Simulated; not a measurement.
# V2O2, PBE +U: a self-consistent calculation at fixed positions

Program: an electronic-structure code (development build), plane waves with its own PAW datasets. The cell is a known structure type with other elements put in, at an estimated volume. It was generated, and needn't be a real material.

## Input

Lengths are in Å, energies in eV and positions fractional. Keys for the starting density, mixing and convergence are left out.

```yaml
crystal:
  lattice:
    - [4.37154341, 2.1857717, 2.1857717]
    - [2.1857717, 4.37154341, 2.1857717]
    - [2.1857717, 2.1857717, 4.37154341]
  atoms:
    - { symbol: V, position: [0.0, 0.0, 0.0], spin: 3.0 }
    - { symbol: V, position: [0.5, 0.5, 0.5], spin: -3.0 }
    - { symbol: O, position: [0.25, 0.25, 0.25] }
    - { symbol: O, position: [0.75, 0.75, 0.75] }
kpoints:
  mp_grid: { grid: [7, 7, 7], shift: [0.5, 0.5, 0.5] }
magnetization:
  spin_polarized: true
scf:
  occupations: { method: fermi_dirac, width: 0.0375 }
hamiltonian:
  pseudopotentials: { kind: paw }
  xc: pbe
  hubbard:
    projectors: all-electron-ortho-atomic
    sites: [{ species: V, l: d, u_eff: 6.82 }]
basis:
  ecutwfc: 420
```

## Result

- Free energy: -6956.3756 eV per cell, -1739.0939 eV per atom (its zero depends on the PAW datasets)
- Energy extrapolated to zero smearing: -6956.3756 eV per cell
- Valence electrons: 38
- k-points at the start of the run: 44
- Spin: collinear
- Total spin moment of the cell: about 0.0 μB

Electrons near each atom are the smooth valence density's integral over a sphere (radii in Å: V 1.40, O 0.95). The spheres may overlap, only waves up to 11 Å⁻¹ are summed, and the values aren't ionic charges. The spin moments are the program's own, from other spheres that don't overlap.

| Atom | Electrons | Spin moment, μB |
|---|---|---|
| V 1 | 12.23 | 2.32 |
| V 2 | 12.23 | -2.32 |
| O 3 | 5.79 | 0.00 |
| O 4 | 5.79 | 0.00 |

Long-wave Fourier components of the smooth valence density, as its integral over the cell times exp(-iG·r), in electrons:

| h k l | d, Å | Re | Im |
|---|---|---|---|
| 0 1 1 | 2.524 | 6.75 | 0.00 |
| 1 0 1 | 2.524 | 6.75 | 0.00 |
| 1 1 0 | 2.524 | 6.75 | 0.00 |
| 2 2 2 | 2.524 | 6.76 | 0.00 |
| 2 1 1 | 2.186 | 19.6 | 0.00 |
| 1 1 2 | 2.186 | 19.6 | 0.00 |
| 1 2 1 | 2.186 | 19.6 | 0.00 |
| 0 1 -1 | 1.546 | 11.9 | 0.00 |
| 1 0 -1 | 1.546 | 11.9 | 0.00 |
| 1 -1 0 | 1.546 | 11.9 | 0.00 |
| 2 3 3 | 1.546 | 11.9 | 0.00 |
| 3 3 2 | 1.546 | 11.9 | 0.00 |
| 3 2 3 | 1.546 | 11.9 | 0.00 |
| 0 0 2 | 1.318 | 3.17 | 0.00 |

This state isn't known to be the ground state.
